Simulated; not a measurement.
# Pt2Zn2, r2SCAN: a self-consistent calculation at fixed positions

Program: an electronic-structure code (development build), plane waves with its own PAW datasets. The cell is strained, with displaced atoms. It was generated, and needn't be a real material.

## Input

Lengths are in Å, energies in eV and positions fractional. Keys for the starting density, mixing and convergence are left out.

```yaml
crystal:
  lattice:
    - [2.915889, -0.103925, -3.434736]
    - [-0.120781, 2.938974, -0.013754]
    - [2.950218, -0.137638, 3.462747]
  atoms:
    - { symbol: Pt, position: [0.000856, 0.996159, 0.006137] }
    - { symbol: Pt, position: [0.509442, 0.065191, 0.492404] }
    - { symbol: Zn, position: [0.014465, 0.54453, 0.530167] }
    - { symbol: Zn, position: [0.520463, 0.494958, 0.992804] }
kpoints:
  mp_grid: { grid: [4, 6, 4], shift: [0.5, 0.0, 0.5] }
magnetization:
  spin_polarized: false
scf:
  occupations: { method: fermi_dirac }
  lower_state_search: "off"
hamiltonian:
  pseudopotentials: { kind: paw }
  xc: r2scan
basis:
  ecutwfc: 500
```

## Result

- Free energy: -31727.1587 eV per cell, -7931.7897 eV per atom (its zero depends on the PAW datasets)
- Energy extrapolated to zero smearing: -31727.1445 eV per cell
- Valence electrons: 60
- k-points at the start of the run: 48
- Spin: not polarised

Electrons near each atom are the smooth valence density's integral over a sphere (radii in Å: Pt 1.40, Zn 1.40). The spheres may overlap, only waves up to 11 Å⁻¹ are summed, and the values aren't ionic charges.

| Atom | Electrons |
|---|---|
| Pt 1 | 17.04 |
| Pt 2 | 17.04 |
| Zn 3 | 11.47 |
| Zn 4 | 11.48 |

Long-wave Fourier components of the smooth valence density, as its integral over the cell times exp(-iG·r), in electrons:

| h k l | d, Å | Re | Im |
|---|---|---|---|
| 0 0 1 | 4.482 | 0.18 | 1.12 |
| 1 0 0 | 4.442 | 0.07 | 1.14 |
| 1 0 -1 | 3.449 | 6.44 | -0.23 |
| 0 1 0 | 2.931 | 4.09 | -1.96 |
| 1 0 1 | 2.925 | 4.97 | 2.43 |
| 0 1 -1 | 2.534 | 0.89 | 4.00 |
| 1 -1 0 | 2.513 | 0.59 | -6.02 |
| 1 1 0 | 2.385 | 1.37 | 5.93 |
| 0 1 1 | 2.380 | -0.22 | -1.00 |
| 1 1 -1 | 2.244 | 28.1 | -5.60 |
| 0 0 2 | 2.241 | 28.7 | -1.82 |
| 1 -1 -1 | 2.224 | 28.0 | 3.47 |
| 2 0 0 | 2.221 | 28.6 | -3.99 |
| 1 -1 1 | 2.161 | 27.5 | 1.54 |

This state isn't known to be the ground state.
